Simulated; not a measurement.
# Ir10Ce2, PBE: a self-consistent calculation at fixed positions

Program: an electronic-structure code (development build), plane waves with its own PAW datasets. The cell matches entry 1524079 of the Crystallography Open Database, at 0.970 times its volume per atom.

## Input

Lengths are in Å, energies in eV and positions fractional. Keys for the starting density, mixing and convergence are left out.

```yaml
crystal:
  lattice:
    - [5.2278984, 0.0, 0.0]
    - [-5.2278984, 9.0549932, 0.0]
    - [0.0, 0.0, 4.28366987]
  atoms:
    - { symbol: Ir, position: [0.3333, 0.33335, 0.0] }
    - { symbol: Ir, position: [0.3333, 0.83335, 0.0] }
    - { symbol: Ir, position: [0.6666, 0.16665, 0.0] }
    - { symbol: Ir, position: [0.6666, 0.66665, 0.0] }
    - { symbol: Ce, position: [0.0, 0.0, 0.0] }
    - { symbol: Ce, position: [0.0, 0.5, 0.0] }
    - { symbol: Ir, position: [0.5, 0.0, 0.5] }
    - { symbol: Ir, position: [0.5, 0.5, 0.5] }
    - { symbol: Ir, position: [0.5, 0.25, 0.5] }
    - { symbol: Ir, position: [0.5, 0.75, 0.5] }
    - { symbol: Ir, position: [0.0, 0.25, 0.5] }
    - { symbol: Ir, position: [0.0, 0.75, 0.5] }
kpoints:
  mp_grid: { grid: [4, 2, 4], shift: [0.0, 0.5, 0.0] }
magnetization:
  spin_polarized: false
scf:
  occupations: { method: fermi_dirac, width: 0.0906 }
hamiltonian:
  pseudopotentials: { kind: paw }
  xc: pbe
basis:
  ecutwfc: 420
```

## Result

- Free energy: -132508.3392 eV per cell, -11042.3616 eV per atom (its zero depends on the PAW datasets)
- Energy extrapolated to zero smearing: -132508.1582 eV per cell
- Valence electrons: 194
- k-points at the start of the run: 12
- Spin: not polarised

Electrons near each atom are the smooth valence density's integral over a sphere (radii in Å: Ir 1.40, Ce 1.40). The spheres may overlap, only waves up to 11 Å⁻¹ are summed, and the values aren't ionic charges.

| Atom | Electrons |
|---|---|
| Ir 1 | 16.26 |
| Ir 2 | 16.26 |
| Ir 3 | 16.26 |
| Ir 4 | 16.26 |
| Ce 5 | 9.38 |
| Ce 6 | 9.38 |
| Ir 7 | 16.30 |
| Ir 8 | 16.30 |
| Ir 9 | 16.30 |
| Ir 10 | 16.30 |
| Ir 11 | 16.30 |
| Ir 12 | 16.30 |

Long-wave Fourier components of the smooth valence density, as its integral over the cell times exp(-iG·r), in electrons:

| h k l | d, Å | Re | Im |
|---|---|---|---|
| 0 2 0 | 4.527 | -37.7 | 0.00 |
| 1 0 0 | 4.527 | -37.8 | -0.01 |
| 1 -2 0 | 4.527 | -37.8 | -0.01 |
| 0 0 1 | 4.284 | -11.1 | 0.00 |
| 0 2 1 | 3.112 | 9.57 | 0.00 |
| 0 2 -1 | 3.112 | 9.57 | 0.00 |
| 1 0 1 | 3.112 | 9.58 | -0.01 |
| 1 0 -1 | 3.112 | 9.58 | -0.01 |
| 1 -2 1 | 3.112 | 9.58 | -0.01 |
| 1 -2 -1 | 3.112 | 9.58 | -0.01 |
| 1 2 0 | 2.614 | 23.5 | 0.01 |
| 1 -4 0 | 2.614 | 23.5 | 0.01 |
| 2 -2 0 | 2.614 | 23.5 | 0.02 |
| 0 4 0 | 2.264 | 32.3 | 0.00 |

This state isn't known to be the ground state.
